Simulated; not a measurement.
# Ni2HfIn, PBE: a self-consistent calculation at fixed positions

Program: an electronic-structure code (development build), plane waves with its own PAW datasets. The cell is a known structure type with other elements put in, at an estimated volume. It was generated, and needn't be a real material.

## Input

Lengths are in Å, energies in eV and positions fractional. Keys for the starting density, mixing and convergence are left out.

```yaml
crystal:
  lattice:
    - [0.0, 3.036883, 3.036883]
    - [3.036883, 0.0, 3.036883]
    - [3.036883, 3.036883, 0.0]
  atoms:
    - { symbol: Ni, position: [0.25, 0.25, 0.25] }
    - { symbol: Ni, position: [0.75, 0.75, 0.75] }
    - { symbol: Hf, position: [0.0, 0.0, 0.0] }
    - { symbol: In, position: [0.5, 0.5, 0.5] }
kpoints:
  mp_grid: { grid: [5, 5, 5], shift: [0.0, 0.0, 0.0] }
magnetization:
  spin_polarized: false
scf:
  occupations: { method: tetrahedron }
  lower_state_search: "off"
hamiltonian:
  pseudopotentials: { kind: paw }
  xc: pbe
basis:
  ecutwfc: 420
```

## Result

- Free energy: -32999.9247 eV per cell, -8249.9812 eV per atom (its zero depends on the PAW datasets)
- Valence electrons: 75
- k-points at the start of the run: 10
- Spin: not polarised

Electrons near each atom are the smooth valence density's integral over a sphere (radii in Å: Ni 1.38, Hf 1.40, In 1.40). The spheres may overlap, only waves up to 11 Å⁻¹ are summed, and the values aren't ionic charges.

| Atom | Electrons |
|---|---|
| Ni 1 | 17.97 |
| Ni 2 | 17.97 |
| Hf 3 | 24.31 |
| In 4 | 12.01 |

Long-wave Fourier components of the smooth valence density, as its integral over the cell times exp(-iG·r), in electrons:

| h k l | d, Å | Re | Im |
|---|---|---|---|
| 0 0 1 | 3.507 | 10.5 | 0.00 |
| 0 1 0 | 3.507 | 10.5 | 0.00 |
| 1 0 0 | 3.507 | 10.5 | 0.00 |
| 1 1 1 | 3.507 | 10.5 | 0.00 |
| 0 1 1 | 3.037 | -2.28 | 0.00 |
| 1 0 1 | 3.037 | -2.28 | 0.00 |
| 1 1 0 | 3.037 | -2.28 | 0.00 |
| 1 2 1 | 2.147 | 40.4 | 0.00 |
| 2 1 1 | 2.147 | 40.4 | 0.00 |
| 0 1 -1 | 2.147 | 40.4 | 0.00 |
| 1 0 -1 | 2.147 | 40.4 | 0.00 |
| 1 1 2 | 2.147 | 40.4 | 0.00 |
| 1 -1 0 | 2.147 | 40.4 | 0.00 |
| 0 1 2 | 1.831 | 6.73 | 0.00 |

This state isn't known to be the ground state.
